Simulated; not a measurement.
# Li2Sn2F8, r2SCAN: a self-consistent calculation at fixed positions

Program: an electronic-structure code (development build), plane waves with its own PAW datasets. The cell is a known structure type with other elements put in, then strained and with its atoms displaced. It was generated, and needn't be a real material.

## Input

Lengths are in Å, energies in eV and positions fractional. Keys for the starting density, mixing and convergence are left out.

```yaml
crystal:
  lattice:
    - [0.014473, 5.1941, -0.008942]
    - [5.213696, 0.014473, 0.001225]
    - [2.612822, 2.613508, -5.367577]
  atoms:
    - { symbol: Li, position: [0.393574, 0.164744, 0.739356] }
    - { symbol: Li, position: [0.588901, 0.936779, 0.287867] }
    - { symbol: Sn, position: [0.8764, 0.649036, 0.711263] }
    - { symbol: Sn, position: [0.138349, 0.397157, 0.214066] }
    - { symbol: F, position: [0.876432, 0.636172, 0.095895] }
    - { symbol: F, position: [0.113045, 0.992341, 0.653506] }
    - { symbol: F, position: [0.562175, 0.24683, 0.099151] }
    - { symbol: F, position: [0.671712, 0.362466, 0.584299] }
    - { symbol: F, position: [0.111349, 0.330441, 0.965683] }
    - { symbol: F, position: [0.839716, 0.001474, 0.364497] }
    - { symbol: F, position: [0.446611, 0.794691, 0.927725] }
    - { symbol: F, position: [0.325445, 0.638686, 0.397967] }
kpoints:
  mp_grid: { grid: [4, 4, 4], shift: [0.5, 0.0, 0.5] }
magnetization:
  spin_polarized: false
scf:
  occupations: { method: fermi_dirac }
  lower_state_search: "off"
hamiltonian:
  pseudopotentials: { kind: paw }
  xc: r2scan
basis:
  ecutwfc: 500
```

## Result

- Free energy: -18971.5038 eV per cell, -1580.9587 eV per atom (its zero depends on the PAW datasets)
- Energy extrapolated to zero smearing: -18971.4809 eV per cell
- Valence electrons: 90
- k-points at the start of the run: 32
- Spin: not polarised

Electrons near each atom are the smooth valence density's integral over a sphere (radii in Å: Li 1.40, Sn 1.40, F 0.96). The spheres may overlap, only waves up to 11 Å⁻¹ are summed, and the values aren't ionic charges.

| Atom | Electrons |
|---|---|
| Li 1 | 5.23 |
| Li 2 | 5.41 |
| Sn 3 | 12.04 |
| Sn 4 | 12.34 |
| F 5 | 6.75 |
| F 6 | 6.75 |
| F 7 | 6.74 |
| F 8 | 6.77 |
| F 9 | 6.84 |
| F 10 | 6.77 |
| F 11 | 6.72 |
| F 12 | 6.70 |

Long-wave Fourier components of the smooth valence density, as its integral over the cell times exp(-iG·r), in electrons:

| h k l | d, Å | Re | Im |
|---|---|---|---|
| 0 0 1 | 5.364 | 3.10 | -3.30 |
| 0 1 0 | 4.690 | -12.3 | 0.39 |
| 0 1 1 | 4.688 | -15.6 | -0.10 |
| 1 0 1 | 4.681 | -6.90 | -3.78 |
| 1 0 0 | 4.669 | 10.3 | 1.19 |
| 1 1 1 | 3.690 | -7.13 | -1.86 |
| 1 -1 0 | 3.669 | -1.50 | -0.26 |
| 1 1 2 | 3.043 | 15.8 | 0.58 |
| 1 1 0 | 3.037 | -9.59 | 3.44 |
| 1 -1 1 | 3.033 | 17.9 | 7.72 |
| 1 -1 -1 | 3.025 | -26.3 | -0.47 |
| 1 0 2 | 2.950 | -1.31 | -7.65 |
| 0 1 -1 | 2.950 | 0.72 | -7.05 |
| 0 1 2 | 2.948 | -11.1 | 6.25 |

This state isn't known to be the ground state.
